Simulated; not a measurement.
# Mg2CuCe, PBE: a self-consistent calculation at fixed positions

Program: an electronic-structure code (development build), plane waves with its own PAW datasets. The cell is strained, with displaced atoms. It was generated, and needn't be a real material.

## Input

Lengths are in Å, energies in eV and positions fractional. Keys for the starting density, mixing and convergence are left out.

```yaml
crystal:
  lattice:
    - [0.012481, 3.601187, 3.620993]
    - [3.627946, 0.008989, 3.624484]
    - [3.647775, 3.624508, -0.01084]
  atoms:
    - { symbol: Mg, position: [0.259522, 0.247503, 0.235615] }
    - { symbol: Mg, position: [0.742764, 0.759908, 0.750216] }
    - { symbol: Cu, position: [0.489867, 0.506801, 0.509052] }
    - { symbol: Ce, position: [0.988233, 2.3e-05, 0.004531] }
kpoints:
  mp_grid: { grid: [4, 4, 4], shift: [0.5, 0.0, 0.0] }
magnetization:
  spin_polarized: false
scf:
  occupations: { method: fermi_dirac }
  lower_state_search: "off"
hamiltonian:
  pseudopotentials: { kind: paw }
  xc: pbe
basis:
  ecutwfc: 420
```

## Result

- Free energy: -17047.8036 eV per cell, -4261.9509 eV per atom (its zero depends on the PAW datasets)
- Energy extrapolated to zero smearing: -17047.6526 eV per cell
- Valence electrons: 51
- k-points at the start of the run: 32
- Spin: not polarised

Electrons near each atom are the smooth valence density's integral over a sphere (radii in Å: Mg 1.40, Cu 1.40, Ce 1.40). The spheres may overlap, only waves up to 11 Å⁻¹ are summed, and the values aren't ionic charges.

| Atom | Electrons |
|---|---|
| Mg 1 | 8.97 |
| Mg 2 | 8.98 |
| Cu 3 | 18.15 |
| Ce 4 | 9.37 |

Long-wave Fourier components of the smooth valence density, as its integral over the cell times exp(-iG·r), in electrons:

| h k l | d, Å | Re | Im |
|---|---|---|---|
| 0 0 1 | 4.204 | -8.67 | 0.77 |
| 1 1 1 | 4.187 | -9.98 | 0.91 |
| 0 1 0 | 4.173 | -8.82 | 0.69 |
| 1 0 0 | 4.168 | -10.3 | -0.52 |
| 0 1 1 | 3.631 | 6.33 | -2.07 |
| 1 1 0 | 3.628 | 6.34 | 1.24 |
| 1 0 1 | 3.608 | 6.31 | -0.19 |
| 1 1 2 | 2.571 | 29.8 | -0.42 |
| 1 0 -1 | 2.569 | 29.7 | 1.28 |
| 1 2 1 | 2.564 | 29.8 | -1.03 |
| 0 1 -1 | 2.563 | 29.8 | -0.60 |
| 2 1 1 | 2.553 | 29.7 | 0.85 |
| 1 -1 0 | 2.548 | 29.6 | 1.87 |
| 0 1 2 | 2.196 | -11.3 | 1.66 |

This state isn't known to be the ground state.
